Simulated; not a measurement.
# EuKNi2, HSE06: a self-consistent calculation at fixed positions

Program: an electronic-structure code (development build), plane waves with its own PAW datasets. The cell is a known structure type with other elements put in, at an estimated volume. It was generated, and needn't be a real material.

## Input

Lengths are in Å, energies in eV and positions fractional. Keys for the starting density, mixing and convergence are left out.

```yaml
crystal:
  lattice:
    - [3.888187, 0.0, 0.0]
    - [-1.944094, 3.36727, 0.0]
    - [-1.944094, 1.122423, 6.901155]
  atoms:
    - { symbol: Eu, position: [0.5, 0.5, 0.5] }
    - { symbol: K, position: [0.0, 0.0, 0.0] }
    - { symbol: Ni, position: [0.23536, 0.76464, 0.70608] }
    - { symbol: Ni, position: [0.76464, 0.23536, 0.29392] }
kpoints:
  mp_grid: { grid: [3, 3, 2], shift: [0, 0, 0] }
magnetization:
  spin_polarized: false
scf:
  occupations: { method: fermi_dirac }
hamiltonian:
  pseudopotentials: { kind: paw }
  xc: hse06
basis:
  ecutwfc: 420
```

## Result

The hybrid ran on the mesh above. Its free energy and density were then corrected to a 5×5×3 mesh, by adding the change that a PBE run showed between the two meshes.

- Free energy: -21972.5718 eV per cell, -5493.1430 eV per atom (its zero depends on the PAW datasets)
- Valence electrons: 62
- Spin: not polarised

Electrons near each atom are the smooth valence density's integral over a sphere (radii in Å: Eu 1.40, K 1.40, Ni 1.38). The spheres may overlap, only waves up to 11 Å⁻¹ are summed, and the values aren't ionic charges.

| Atom | Electrons |
|---|---|
| Eu 1 | 14.88 |
| K 2 | 7.91 |
| Ni 3 | 17.60 |
| Ni 4 | 17.60 |

Long-wave Fourier components of the smooth valence density, as its integral over the cell times exp(-iG·r), in electrons:

| h k l | d, Å | Re | Im |
|---|---|---|---|
| 0 0 1 | 6.901 | -16.4 | 0.00 |
| 0 0 2 | 3.451 | -8.50 | 0.00 |
| 0 1 0 | 3.324 | -2.18 | 0.00 |
| 1 -1 -1 | 3.324 | -2.18 | 0.00 |
| 1 0 0 | 3.324 | -2.18 | 0.00 |
| 0 1 1 | 3.202 | -12.4 | 0.00 |
| 1 0 -1 | 3.202 | -12.4 | 0.00 |
| 1 -1 0 | 3.202 | -12.4 | 0.00 |
| 0 1 -1 | 2.822 | 38.5 | 0.00 |
| 1 0 1 | 2.822 | 38.5 | 0.00 |
| 1 -1 -2 | 2.822 | 38.5 | 0.00 |
| 1 0 -2 | 2.612 | 7.50 | 0.00 |
| 1 -1 1 | 2.612 | 7.51 | 0.00 |
| 0 1 2 | 2.612 | 7.50 | 0.00 |

A later search on this cell and these settings reached a lower state, so the state above isn't the ground state.
